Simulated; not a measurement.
# B2, PBE: a self-consistent calculation at fixed positions

Program: an electronic-structure code (development build), plane waves with its own PAW datasets. The system is an isolated atom, molecule or cluster in a periodic box.

## Input

Lengths are in Å, energies in eV and positions fractional. Keys for the starting density, mixing and convergence are left out.

```yaml
crystal:
  lattice:
    - [8.1386, 0.0, 0.0]
    - [0.0, 9.260885, 0.0]
    - [0.0, 0.0, 8.458788]
  atoms:
    - { symbol: B, position: [0.479932381, 0.428037514, 0.512887316], spin: 2.0 }
    - { symbol: B, position: [0.520067619, 0.571962486, 0.487112684], spin: 2.0 }
kpoints:
  mp_grid: { grid: [1, 1, 1], shift: [0.0, 0.0, 0.0] }
magnetization:
  spin_polarized: true
scf:
  occupations: { method: fermi_dirac, width: 0.0482 }
hamiltonian:
  pseudopotentials: { kind: paw }
  xc: pbe
basis:
  ecutwfc: 420
```

## Result

- Free energy: -301.8624 eV per cell, -150.9312 eV per atom (its zero depends on the PAW datasets)
- Energy extrapolated to zero smearing: -301.8624 eV per cell
- Valence electrons: 6
- k-points at the start of the run: 1
- Spin: collinear
- Total spin moment of the cell: about 2.0 μB

Electrons near each atom are the smooth valence density's integral over a sphere (radii in Å: B 1.15). The spheres may overlap, only waves up to 11 Å⁻¹ are summed, and the values aren't ionic charges. The spin moments are the program's own, from other spheres that don't overlap.

| Atom | Electrons | Spin moment, μB |
|---|---|---|
| B 1 | 2.64 | 0.19 |
| B 2 | 2.64 | 0.19 |

Long-wave Fourier components of the smooth valence density, as its integral over the cell times exp(-iG·r), in electrons:

| h k l | d, Å | Re | Im |
|---|---|---|---|
| 0 1 0 | 9.261 | -4.90 | 0.00 |
| 0 0 1 | 8.459 | -5.32 | 0.00 |
| 1 0 0 | 8.139 | -5.25 | 0.00 |
| 0 1 1 | 6.246 | 4.53 | 0.00 |
| 0 1 -1 | 6.246 | 4.20 | 0.00 |
| 1 1 0 | 6.113 | 4.05 | 0.00 |
| 1 -1 0 | 6.113 | 4.57 | 0.00 |
| 1 0 1 | 5.865 | 4.73 | 0.00 |
| 1 0 -1 | 5.865 | 4.63 | 0.00 |
| 1 1 1 | 4.955 | -3.81 | 0.00 |
| 1 1 -1 | 4.955 | -3.44 | 0.00 |
| 1 -1 1 | 4.955 | -3.97 | 0.00 |
| 1 -1 -1 | 4.955 | -4.19 | 0.00 |
| 0 2 0 | 4.630 | 2.62 | 0.00 |

This state isn't known to be the ground state.
